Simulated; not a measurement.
# CH4, a composed functional: a self-consistent calculation at fixed positions

Program: an electronic-structure code (development build), plane waves with its own PAW datasets. The system is an isolated atom, molecule or cluster in a periodic box.

## Input

Lengths are in Å, energies in eV and positions fractional. Keys for the starting density, mixing and convergence are left out.

```yaml
crystal:
  lattice:
    - [13.673081, 0.0, 0.0]
    - [0.0, 13.629957, 0.0]
    - [0.0, 0.0, 13.515833]
  atoms:
    - { symbol: C, position: [0.499618935, 0.487045375, 0.516002986] }
    - { symbol: H, position: [0.515995494, 0.559988789, 0.552488468] }
    - { symbol: H, position: [0.56137654, 0.440011211, 0.521178251] }
    - { symbol: H, position: [0.43862346, 0.452209045, 0.556273442] }
    - { symbol: H, position: [0.473714862, 0.500213214, 0.443726558] }
kpoints:
  mp_grid: { grid: [1, 1, 1], shift: [0.0, 0.0, 0.0] }
magnetization:
  spin_polarized: false
scf:
  occupations: { method: fixed }
  lower_state_search: "off"
hamiltonian:
  pseudopotentials: { kind: paw }
  xc: { exchange: { rpw86: 0.45, slater: 0.55 }, correlation: lda }
basis:
  ecutwfc: 420
```

## Result

- Free energy: -316.0066 eV per cell, -63.2013 eV per atom (its zero depends on the PAW datasets)
- Valence electrons: 8
- k-points at the start of the run: 1
- Spin: not polarised

Electrons near each atom are the smooth valence density's integral over a sphere (radii in Å: C 1.06, H 0.66). The spheres may overlap, only waves up to 11 Å⁻¹ are summed, and the values aren't ionic charges.

| Atom | Electrons |
|---|---|
| C 1 | 4.61 |
| H 2 | 0.82 |
| H 3 | 0.90 |
| H 4 | 0.85 |
| H 5 | 0.91 |

Long-wave Fourier components of the smooth valence density, as its integral over the cell times exp(-iG·r), in electrons:

| h k l | d, Å | Re | Im |
|---|---|---|---|
| 1 0 0 | 13.673 | -7.66 | -0.07 |
| 0 1 0 | 13.630 | -7.63 | -0.60 |
| 0 0 1 | 13.516 | -7.61 | 0.84 |
| 1 1 0 | 9.653 | 7.29 | 0.63 |
| 1 -1 0 | 9.653 | 7.31 | -0.47 |
| 1 0 1 | 9.612 | 7.28 | -0.74 |
| 1 0 -1 | 9.612 | 7.29 | 0.84 |
| 0 1 1 | 9.597 | 7.31 | -0.19 |
| 0 1 -1 | 9.597 | 7.19 | 1.36 |
| 1 1 1 | 7.855 | -6.99 | 0.11 |
| 1 1 -1 | 7.855 | -6.89 | -1.30 |
| 1 -1 1 | 7.855 | -6.90 | 1.23 |
| 1 -1 -1 | 7.855 | -7.01 | -0.28 |
| 2 0 0 | 6.837 | 6.72 | 0.13 |

This state isn't known to be the ground state.
